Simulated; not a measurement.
# F4IPrBi2, a composed functional: a self-consistent calculation at fixed positions

Program: an electronic-structure code (development build), plane waves with its own PAW datasets. The cell is a known structure type with other elements put in, at an estimated volume. It was generated, and needn't be a real material.

## Input

Lengths are in Å, energies in eV and positions fractional. Keys for the starting density, mixing and convergence are left out.

```yaml
crystal:
  lattice:
    - [4.007042, 0.0, 0.0]
    - [0.0, 4.007042, 0.0]
    - [0.0, 0.0, 9.711197]
  atoms:
    - { symbol: F, position: [0.5, 0.0, 0.85] }
    - { symbol: F, position: [0.0, 0.5, 0.85] }
    - { symbol: F, position: [0.5, 0.0, 0.15] }
    - { symbol: F, position: [0.0, 0.5, 0.15] }
    - { symbol: I, position: [0.0, 0.0, 0.5] }
    - { symbol: Pr, position: [0.0, 0.0, 0.0] }
    - { symbol: Bi, position: [0.5, 0.5, 0.7365] }
    - { symbol: Bi, position: [0.5, 0.5, 0.2635] }
kpoints:
  mp_grid: { grid: [5, 5, 2], shift: [0.0, 0.0, 0.5] }
magnetization:
  spin_polarized: false
scf:
  occupations: { method: cold, width: 0.0217 }
hamiltonian:
  pseudopotentials: { kind: paw }
  xc: { exchange: r2scan, correlation: pbesol }
basis:
  ecutwfc: 500
```

## Result

- Free energy: -42593.9777 eV per cell, -5324.2472 eV per atom (its zero depends on the PAW datasets)
- Energy extrapolated to zero smearing: -42593.9780 eV per cell
- Valence electrons: 88
- k-points at the start of the run: 25 (the crystal's symmetry wasn't imposed)
- Spin: not polarised

Electrons near each atom are the smooth valence density's integral over a sphere (radii in Å: F 0.96, I 1.40, Pr 1.40, Bi 1.40). The spheres may overlap, only waves up to 11 Å⁻¹ are summed, and the values aren't ionic charges.

| Atom | Electrons |
|---|---|
| F 1 | 6.81 |
| F 2 | 6.81 |
| F 3 | 6.81 |
| F 4 | 6.81 |
| I 5 | 15.07 |
| Pr 6 | 10.41 |
| Bi 7 | 12.72 |
| Bi 8 | 12.72 |

Long-wave Fourier components of the smooth valence density, as its integral over the cell times exp(-iG·r), in electrons:

| h k l | d, Å | Re | Im |
|---|---|---|---|
| 0 0 1 | 9.711 | 9.33 | 0.00 |
| 0 0 2 | 4.856 | -7.18 | 0.00 |
| 0 1 0 | 4.007 | -0.12 | 0.00 |
| 1 0 0 | 4.007 | -0.12 | 0.00 |
| 0 1 1 | 3.704 | -3.12 | 0.00 |
| 0 1 -1 | 3.704 | -3.12 | 0.00 |
| 1 0 1 | 3.704 | -3.12 | 0.00 |
| 1 0 -1 | 3.704 | -3.12 | 0.00 |
| 0 0 3 | 3.237 | -21.6 | 0.00 |
| 0 1 2 | 3.091 | 32.2 | 0.00 |
| 0 1 -2 | 3.091 | 32.2 | 0.00 |
| 1 0 2 | 3.091 | 32.2 | 0.00 |
| 1 0 -2 | 3.091 | 32.2 | 0.00 |
| 1 1 0 | 2.833 | 8.50 | 0.00 |

This state isn't known to be the ground state.
